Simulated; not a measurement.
# Mg4Sb4Ba2, a composed functional: a self-consistent calculation at fixed positions

Program: an electronic-structure code (development build), plane waves with its own PAW datasets. The cell is a slab in vacuum. It was generated, and needn't be a real material.

## Input

Lengths are in Å, energies in eV and positions fractional. Keys for the starting density, mixing and convergence are left out.

```yaml
crystal:
  lattice:
    - [8.548109, 0.0, 0.0]
    - [0.067965, -4.849072, 0.0]
    - [0.0, 0.0, 24.23990114]
  atoms:
    - { symbol: Mg, position: [0.630583, 0.433199, 0.35937773] }
    - { symbol: Mg, position: [0.649416, 0.91491, 0.53356395] }
    - { symbol: Mg, position: [0.381763, 0.940705, 0.41603696] }
    - { symbol: Mg, position: [0.412882, 0.430412, 0.58152112] }
    - { symbol: Sb, position: [0.267979, 0.443027, 0.3506615] }
    - { symbol: Sb, position: [0.285214, 0.925824, 0.5264016] }
    - { symbol: Sb, position: [0.746358, 0.924351, 0.41673793] }
    - { symbol: Sb, position: [0.759207, 0.429432, 0.58163255] }
    - { symbol: Ba, position: [0.012789, 0.402274, 0.47417849] }
    - { symbol: Ba, position: [0.002103, 0.943714, 0.6493385] }
kpoints:
  mp_grid: { grid: [2, 4, 1], shift: [0.5, 0.0, 0.0] }
magnetization:
  spin_polarized: false
scf:
  occupations: { method: gaussian, width: 0.1336 }
  lower_state_search: "off"
hamiltonian:
  pseudopotentials: { kind: paw }
  xc: { exchange: pbe, correlation: pbe }
efield:
  axis: 3
  dipole_correction: true
basis:
  ecutwfc: 420
```

## Result

- Free energy: -45535.4827 eV per cell, -4553.5483 eV per atom (its zero depends on the PAW datasets)
- Energy extrapolated to zero smearing: -45535.4545 eV per cell
- Valence electrons: 120
- k-points at the start of the run: 4
- Spin: not polarised

Electrons near each atom are the smooth valence density's integral over a sphere (radii in Å: Mg 1.40, Sb 1.40, Ba 1.40). The spheres may overlap, only waves up to 11 Å⁻¹ are summed, and the values aren't ionic charges.

| Atom | Electrons |
|---|---|
| Mg 1 | 8.70 |
| Mg 2 | 8.84 |
| Mg 3 | 8.79 |
| Mg 4 | 8.75 |
| Sb 5 | 12.98 |
| Sb 6 | 13.17 |
| Sb 7 | 13.14 |
| Sb 8 | 13.20 |
| Ba 9 | 7.35 |
| Ba 10 | 7.30 |

Long-wave Fourier components of the smooth valence density, as its integral over the cell times exp(-iG·r), in electrons:

| h k l | d, Å | Re | Im |
|---|---|---|---|
| 0 0 1 | 24.240 | -98.0 | -9.16 |
| 0 0 2 | 12.120 | 46.9 | 9.07 |
| 1 0 0 | 8.547 | -14.2 | 2.74 |
| 0 0 3 | 8.080 | 1.40 | 2.14 |
| 1 0 1 | 8.061 | 6.69 | 5.87 |
| 1 0 -1 | 8.061 | 18.7 | -13.7 |
| 1 0 2 | 6.985 | -1.69 | -4.58 |
| 1 0 -2 | 6.985 | -14.3 | 14.2 |
| 0 0 4 | 6.060 | -24.1 | -17.4 |
| 1 0 3 | 5.872 | -0.17 | -3.02 |
| 1 0 -3 | 5.872 | 1.36 | 0.90 |
| 1 0 4 | 4.944 | 1.76 | 7.92 |
| 1 0 -4 | 4.944 | 12.5 | -23.6 |
| 0 1 0 | 4.849 | -0.25 | 0.44 |

This state isn't known to be the ground state.
